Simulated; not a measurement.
# Na4Ge4Al4, a composed functional: a self-consistent calculation at fixed positions

Program: an electronic-structure code (development build), plane waves with its own PAW datasets. The cell is a slab in vacuum. It was generated, and needn't be a real material.

## Input

Lengths are in Å, energies in eV and positions fractional. Keys for the starting density, mixing and convergence are left out.

```yaml
crystal:
  lattice:
    - [8.763402, 0.0, 0.0]
    - [0.035452, 4.204734, 0.0]
    - [0.0, 0.0, 18.380815]
  atoms:
    - { symbol: Na, position: [0.597421, 0.297374, 0.177668] }
    - { symbol: Na, position: [0.776525, 0.337976, 0.369011] }
    - { symbol: Na, position: [0.664357, 0.748229, 0.031021] }
    - { symbol: Na, position: [0.859787, 0.797431, 0.216218] }
    - { symbol: Ge, position: [0.875379, 0.224487, 0.098191] }
    - { symbol: Ge, position: [0.117991, 0.317599, 0.278] }
    - { symbol: Ge, position: [0.309576, 0.755884, 0.110552] }
    - { symbol: Ge, position: [0.526271, 0.830842, 0.29375] }
    - { symbol: Al, position: [0.143414, 0.314138, 0.149407] }
    - { symbol: Al, position: [0.392981, 0.330358, 0.324864] }
    - { symbol: Al, position: [0.04645, 0.712056, 0.045852] }
    - { symbol: Al, position: [0.250312, 0.742241, 0.250463] }
kpoints:
  mp_grid: { grid: [2, 4, 1], shift: [0.0, 0.5, 0.0] }
magnetization:
  spin_polarized: false
scf:
  occupations: { method: gaussian, width: 0.1918 }
  lower_state_search: "off"
hamiltonian:
  pseudopotentials: { kind: paw }
  xc: { exchange: r2scan, correlation: pbe }
basis:
  ecutwfc: 500
```

## Result

- Free energy: -25323.8452 eV per cell, -2110.3204 eV per atom (its zero depends on the PAW datasets)
- Energy extrapolated to zero smearing: -25323.8329 eV per cell
- Valence electrons: 104
- k-points at the start of the run: 4
- Spin: not polarised

Electrons near each atom are the smooth valence density's integral over a sphere (radii in Å: Na 1.40, Ge 1.40, Al 1.40). The spheres may overlap, only waves up to 11 Å⁻¹ are summed, and the values aren't ionic charges.

| Atom | Electrons |
|---|---|
| Na 1 | 8.27 |
| Na 2 | 8.11 |
| Na 3 | 8.17 |
| Na 4 | 8.26 |
| Ge 5 | 12.96 |
| Ge 6 | 13.30 |
| Ge 7 | 12.98 |
| Ge 8 | 13.06 |
| Al 9 | 2.22 |
| Al 10 | 2.12 |
| Al 11 | 1.83 |
| Al 12 | 2.35 |

Long-wave Fourier components of the smooth valence density, as its integral over the cell times exp(-iG·r), in electrons:

| h k l | d, Å | Re | Im |
|---|---|---|---|
| 0 0 1 | 18.381 | 27.4 | -77.4 |
| 0 0 2 | 9.190 | -25.7 | -21.1 |
| 1 0 0 | 8.763 | -1.22 | 10.4 |
| 1 0 1 | 7.910 | 6.29 | 4.29 |
| 1 0 -1 | 7.910 | -0.93 | 1.81 |
| 1 0 2 | 6.342 | 0.62 | 2.25 |
| 1 0 -2 | 6.342 | 2.71 | 11.8 |
| 0 0 3 | 6.127 | 7.87 | -5.03 |
| 1 0 3 | 5.021 | 3.22 | 1.76 |
| 1 0 -3 | 5.021 | -12.4 | 6.37 |
| 0 0 4 | 4.595 | -4.61 | -25.4 |
| 2 0 0 | 4.381 | -6.07 | -0.35 |
| 2 0 1 | 4.262 | -9.13 | 6.97 |
| 2 0 -1 | 4.262 | -4.89 | 7.64 |

This state isn't known to be the ground state.
